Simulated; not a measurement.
# SrFeO2, a composed functional: a self-consistent calculation at fixed positions

Program: an electronic-structure code (development build), plane waves with its own PAW datasets. The cell is strained, with displaced atoms. It was generated, and needn't be a real material.

## Input

Lengths are in Å, energies in eV and positions fractional. Keys for the starting density, mixing and convergence are left out.

```yaml
crystal:
  lattice:
    - [4.147603, 0.072348, -0.050436]
    - [0.072348, 4.03757, 0.00369]
    - [-0.043912, 0.003213, 3.537295]
  atoms:
    - { symbol: Sr, position: [0.472332, 0.524796, 0.509254] }
    - { symbol: Fe, position: [0.939699, 0.998525, 0.914843], spin: 4.0 }
    - { symbol: O, position: [0.565966, 0.064575, 0.984976] }
    - { symbol: O, position: [0.951847, 0.51898, 0.926222] }
kpoints:
  mp_grid: { grid: [3, 3, 3], shift: [0, 0, 0] }
magnetization:
  spin_polarized: true
scf:
  occupations: { method: cold, width: 0.0167 }
hamiltonian:
  pseudopotentials: { kind: paw }
  xc: { exchange: pbesol, correlation: pbesol, exx: { coeff: 0.335 } }
basis:
  ecutwfc: 420
```

## Result

The hybrid ran on the mesh above. Its free energy and density were then corrected to a 4×5×5 mesh, by adding the change that a PBEsol run showed between the two meshes.

- Free energy: -9103.3327 eV per cell, -2275.8332 eV per atom (its zero depends on the PAW datasets)
- Valence electrons: 38
- k-points at the start of the run: 14
- Spin: collinear
- Total spin moment of the cell: about 4.3 μB

Electrons near each atom are the smooth valence density's integral over a sphere (radii in Å: Sr 1.40, Fe 1.40, O 0.95). The spheres may overlap, only waves up to 11 Å⁻¹ are summed, and the values aren't ionic charges. The spin moments are the program's own, from other spheres that don't overlap.

| Atom | Electrons | Spin moment, μB |
|---|---|---|
| Sr 1 | 8.06 | 0.00 |
| Fe 2 | 16.60 | 2.95 |
| O 3 | 5.90 | 0.18 |
| O 4 | 5.71 | 0.12 |

Long-wave Fourier components of the smooth valence density, as its integral over the cell times exp(-iG·r), in electrons:

| h k l | d, Å | Re | Im |
|---|---|---|---|
| 1 0 0 | 4.145 | 6.07 | 7.51 |
| 0 1 0 | 4.036 | 6.32 | -0.36 |
| 0 0 1 | 3.537 | 14.5 | 9.25 |
| 1 1 0 | 2.944 | 7.34 | 6.90 |
| 1 -1 0 | 2.842 | 5.88 | 3.65 |
| 1 0 -1 | 2.724 | 15.0 | 0.66 |
| 0 1 1 | 2.663 | 12.9 | 1.87 |
| 1 0 1 | 2.658 | 9.32 | 12.9 |
| 0 1 -1 | 2.656 | 13.2 | -5.35 |
| 1 1 -1 | 2.280 | 0.62 | 2.23 |
| 1 1 1 | 2.245 | -2.88 | 7.72 |
| 1 -1 -1 | 2.236 | -0.57 | -2.16 |
| 1 -1 1 | 2.195 | -2.70 | 3.40 |
| 2 0 0 | 2.072 | 13.5 | 6.32 |

This state isn't known to be the ground state.
